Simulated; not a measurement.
# Se6Tl6Si2, r2SCAN: a self-consistent calculation at fixed positions

Program: an electronic-structure code (development build), plane waves with its own PAW datasets. The cell is a known structure type with other elements put in, at an estimated volume. It was generated, and needn't be a real material.

## Input

Lengths are in Å, energies in eV and positions fractional. Keys for the starting density, mixing and convergence are left out.

```yaml
crystal:
  lattice:
    - [5.728954, 0.0, 0.0]
    - [0.0, 10.43027, 0.0]
    - [-0.934727, 0.0, 7.014762]
  atoms:
    - { symbol: Se, position: [0.6911, 0.25, 0.4512] }
    - { symbol: Se, position: [0.3089, 0.75, 0.5488] }
    - { symbol: Se, position: [0.2496, 0.0821, 0.1689] }
    - { symbol: Se, position: [0.7504, 0.5821, 0.8311] }
    - { symbol: Se, position: [0.7504, 0.9179, 0.8311] }
    - { symbol: Se, position: [0.2496, 0.4179, 0.1689] }
    - { symbol: Tl, position: [0.7322, 0.5582, 0.3327] }
    - { symbol: Tl, position: [0.2678, 0.0582, 0.6673] }
    - { symbol: Tl, position: [0.2678, 0.4418, 0.6673] }
    - { symbol: Tl, position: [0.7322, 0.9418, 0.3327] }
    - { symbol: Tl, position: [0.8088, 0.25, 0.981] }
    - { symbol: Tl, position: [0.1912, 0.75, 0.019] }
    - { symbol: Si, position: [0.399, 0.25, 0.254] }
    - { symbol: Si, position: [0.601, 0.75, 0.746] }
kpoints:
  mp_grid: { grid: [3, 2, 3], shift: [0.0, 0.0, 0.0] }
magnetization:
  spin_polarized: false
scf:
  occupations: { method: methfessel_paxton, width: 0.0386 }
  lower_state_search: "off"
hamiltonian:
  pseudopotentials: { kind: paw }
  xc: r2scan
basis:
  ecutwfc: 500
```

## Result

- Free energy: -102900.6002 eV per cell, -7350.0429 eV per atom (its zero depends on the PAW datasets)
- Energy extrapolated to zero smearing: -102900.5987 eV per cell
- Valence electrons: 182
- k-points at the start of the run: 10
- Spin: not polarised

Electrons near each atom are the smooth valence density's integral over a sphere (radii in Å: Se 1.40, Tl 1.40, Si 1.40). The spheres may overlap, only waves up to 11 Å⁻¹ are summed, and the values aren't ionic charges.

| Atom | Electrons |
|---|---|
| Se 1 | 15.24 |
| Se 2 | 15.24 |
| Se 3 | 15.29 |
| Se 4 | 15.29 |
| Se 5 | 15.29 |
| Se 6 | 15.29 |
| Tl 7 | 11.14 |
| Tl 8 | 11.14 |
| Tl 9 | 11.14 |
| Tl 10 | 11.14 |
| Tl 11 | 11.17 |
| Tl 12 | 11.17 |
| Si 13 | 4.67 |
| Si 14 | 4.67 |

Long-wave Fourier components of the smooth valence density, as its integral over the cell times exp(-iG·r), in electrons:

| h k l | d, Å | Re | Im |
|---|---|---|---|
| 0 0 1 | 7.015 | 0.48 | 0.00 |
| 0 1 1 | 5.821 | -23.0 | 0.00 |
| 0 1 -1 | 5.821 | 23.0 | 0.00 |
| 1 0 0 | 5.679 | -11.7 | 0.00 |
| 0 2 0 | 5.215 | 5.53 | 0.00 |
| 1 1 0 | 4.987 | 0.05 | 0.00 |
| 1 -1 0 | 4.987 | -0.05 | 0.00 |
| 1 0 -1 | 4.730 | 29.6 | 0.00 |
| 1 1 -1 | 4.308 | -18.0 | 0.00 |
| 1 -1 -1 | 4.308 | 18.0 | 0.00 |
| 0 2 1 | 4.185 | 6.20 | 0.00 |
| 0 2 -1 | 4.185 | 6.20 | 0.00 |
| 1 0 1 | 4.154 | 6.59 | 0.00 |
| 1 1 1 | 3.859 | -7.27 | 0.00 |

This state isn't known to be the ground state.
